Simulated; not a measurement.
# Fe4Cl4O4, r2SCAN +U: a self-consistent calculation at fixed positions

Program: an electronic-structure code (development build), plane waves with its own PAW datasets. The cell matches entry 2106381 of the Crystallography Open Database, at 1.048 times its volume per atom.

## Input

Lengths are in Å, energies in eV and positions fractional. Keys for the starting density, mixing and convergence are left out.

```yaml
crystal:
  lattice:
    - [3.84007876, 8.04283163, 0.0]
    - [3.84007876, -8.04283163, 0.0]
    - [0.0, 0.0, 3.3544815]
  atoms:
    - { symbol: Fe, position: [0.18284, 0.06716, 0.75], spin: 4.0 }
    - { symbol: Fe, position: [0.68284, 0.56716, 0.75], spin: -4.0 }
    - { symbol: Fe, position: [0.31716, 0.43284, 0.25], spin: 4.0 }
    - { symbol: Fe, position: [0.81716, 0.93284, 0.25], spin: -4.0 }
    - { symbol: Cl, position: [0.290015, 0.959985, 0.25] }
    - { symbol: Cl, position: [0.790015, 0.459985, 0.25] }
    - { symbol: Cl, position: [0.209985, 0.540015, 0.75] }
    - { symbol: Cl, position: [0.709985, 0.040015, 0.75] }
    - { symbol: O, position: [0.10084, 0.14916, 0.25] }
    - { symbol: O, position: [0.60084, 0.64916, 0.25] }
    - { symbol: O, position: [0.39916, 0.35084, 0.75] }
    - { symbol: O, position: [0.89916, 0.85084, 0.75] }
kpoints:
  mp_grid: { grid: [3, 3, 5], shift: [0.0, 0.0, 0.0] }
magnetization:
  spin_polarized: true
scf:
  occupations: { method: gaussian, width: 0.2025 }
hamiltonian:
  pseudopotentials: { kind: paw }
  xc: r2scan
  hubbard:
    projectors: all-electron-ortho-atomic
    sites: [{ species: Fe, l: d, u_eff: 2.53 }]
basis:
  ecutwfc: 500
```

## Result

- Free energy: -24554.8325 eV per cell, -2046.2360 eV per atom (its zero depends on the PAW datasets)
- Energy extrapolated to zero smearing: -24554.8325 eV per cell
- Valence electrons: 116
- k-points at the start of the run: 15
- Spin: collinear
- Total spin moment of the cell: about 0.0 μB

Electrons near each atom are the smooth valence density's integral over a sphere (radii in Å: Fe 1.40, Cl 1.28, O 0.95). The spheres may overlap, only waves up to 11 Å⁻¹ are summed, and the values aren't ionic charges. The spin moments are the program's own, from other spheres that don't overlap.

| Atom | Electrons | Spin moment, μB |
|---|---|---|
| Fe 1 | 15.36 | 3.92 |
| Fe 2 | 15.36 | -3.92 |
| Fe 3 | 15.36 | 3.92 |
| Fe 4 | 15.36 | -3.92 |
| Cl 5 | 6.24 | 0.18 |
| Cl 6 | 6.24 | -0.18 |
| Cl 7 | 6.24 | 0.18 |
| Cl 8 | 6.24 | -0.18 |
| O 9 | 5.74 | 0.18 |
| O 10 | 5.74 | -0.18 |
| O 11 | 5.74 | 0.18 |
| O 12 | 5.74 | -0.18 |

Long-wave Fourier components of the smooth valence density, as its integral over the cell times exp(-iG·r), in electrons:

| h k l | d, Å | Re | Im |
|---|---|---|---|
| 1 -1 0 | 8.043 | 54.4 | 0.00 |
| 2 -2 0 | 4.021 | 12.5 | 0.00 |
| 0 2 0 | 3.465 | 40.4 | 0.00 |
| 2 0 0 | 3.465 | -40.4 | 0.00 |
| 1 -1 1 | 3.096 | 22.5 | 0.00 |
| 1 -1 -1 | 3.096 | -22.5 | 0.00 |
| 1 -3 0 | 2.777 | 22.3 | 0.00 |
| 3 -1 0 | 2.777 | -22.3 | 0.00 |
| 3 -3 0 | 2.681 | -1.94 | 0.00 |
| 2 -2 1 | 2.576 | 58.7 | 0.00 |
| 2 -2 -1 | 2.576 | -58.7 | 0.00 |
| 1 1 1 | 2.526 | 13.8 | 0.00 |
| 1 1 -1 | 2.526 | -13.8 | 0.00 |
| 0 2 1 | 2.410 | 19.0 | 0.00 |

This state isn't known to be the ground state.
